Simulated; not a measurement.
# Co2Cu4O6, PBE +U: a self-consistent calculation at fixed positions

Program: an electronic-structure code (development build), plane waves with its own PAW datasets. The cell is strained, with displaced atoms. It was generated, and needn't be a real material.

## Input

Lengths are in Å, energies in eV and positions fractional. Keys for the starting density, mixing and convergence are left out.

```yaml
crystal:
  lattice:
    - [9.657623, 0.06572, -0.022875]
    - [0.027802, 4.054189, 0.026082]
    - [-0.007775, 0.020957, 3.24777]
  atoms:
    - { symbol: Co, position: [0.243537, 0.248031, 0.335504], spin: 2.92 }
    - { symbol: Co, position: [0.750636, 0.744566, 0.647545], spin: 2.92 }
    - { symbol: Cu, position: [0.084631, 0.760458, 0.795872], spin: 0.0 }
    - { symbol: Cu, position: [0.422032, 0.742164, 0.796597], spin: 0.0 }
    - { symbol: Cu, position: [0.583876, 0.24419, 0.20116], spin: 0.0 }
    - { symbol: Cu, position: [0.913688, 0.265939, 0.192038], spin: 0.0 }
    - { symbol: O, position: [0.244473, 0.761131, 0.442447], spin: 0.6 }
    - { symbol: O, position: [0.747466, 0.264023, 0.555391], spin: 0.6 }
    - { symbol: O, position: [0.092732, 0.260442, 0.889879], spin: 0.6 }
    - { symbol: O, position: [0.410043, 0.262988, 0.868099], spin: 0.6 }
    - { symbol: O, position: [0.578244, 0.747597, 0.142221], spin: 0.6 }
    - { symbol: O, position: [0.908705, 0.745079, 0.145348], spin: 0.6 }
kpoints:
  mp_grid: { grid: [2, 5, 6], shift: [0.0, 0.0, 0.5] }
magnetization:
  spin_polarized: true
scf:
  occupations: { method: gaussian, width: 0.0598 }
  lower_state_search: "off"
hamiltonian:
  pseudopotentials: { kind: paw }
  xc: pbe
  hubbard:
    projectors: all-electron-ortho-atomic
    sites:
      - { species: Co, l: d, u_eff: 1.61 }
      - { species: Cu, l: d, u_eff: 3.23 }
      - { species: O, l: p, u_eff: 6.59 }
basis:
  ecutwfc: 420
```

## Result

- Free energy: -40131.8621 eV per cell, -3344.3218 eV per atom (its zero depends on the PAW datasets)
- Valence electrons: 146
- Spin: collinear
- Total spin moment of the cell: about 10.0 μB

Electrons near each atom are the smooth valence density's integral over a sphere (radii in Å: Co 1.39, Cu 1.40, O 0.95). The spheres may overlap, only waves up to 11 Å⁻¹ are summed, and the values aren't ionic charges. The spin moments are the program's own, from other spheres that don't overlap.

| Atom | Electrons | Spin moment, μB |
|---|---|---|
| Co 1 | 16.26 | 2.64 |
| Co 2 | 16.18 | 2.58 |
| Cu 3 | 18.66 | 0.69 |
| Cu 4 | 18.79 | 0.71 |
| Cu 5 | 18.72 | 0.71 |
| Cu 6 | 18.70 | 0.69 |
| O 7 | 5.77 | 0.24 |
| O 8 | 5.78 | 0.21 |
| O 9 | 5.75 | 0.27 |
| O 10 | 5.73 | 0.27 |
| O 11 | 5.76 | 0.24 |
| O 12 | 5.75 | 0.24 |

Long-wave Fourier components of the smooth valence density, as the integral over the cell of the density times exp(-iG·r), in electrons:

| h k l | d, Å | Re | Im |
|---|---|---|---|
| 1 0 0 | 9.657 | 0.01 | 0.35 |
| 2 0 0 | 4.828 | 3.11 | -1.74 |
| 0 1 0 | 4.054 | -2.18 | 0.07 |
| 1 1 0 | 3.756 | 3.26 | -2.40 |
| 1 -1 0 | 3.720 | -3.74 | -1.28 |
| 0 0 1 | 3.248 | 7.86 | -1.34 |
| 3 0 0 | 3.219 | -5.94 | -0.03 |
| 2 1 0 | 3.126 | -0.98 | -1.52 |
| 2 -1 0 | 3.084 | 0.21 | -5.19 |
| 1 0 -1 | 3.083 | -10.4 | -0.35 |
| 1 0 1 | 3.074 | 11.0 | -1.79 |
| 2 0 -1 | 2.701 | 34.7 | 0.03 |
| 2 0 1 | 2.689 | 33.7 | 2.33 |
| 0 1 1 | 2.551 | -55.3 | -2.86 |

A later search on this cell and these settings reached a state 1.5 meV per atom lower, so the state above isn't the ground state.
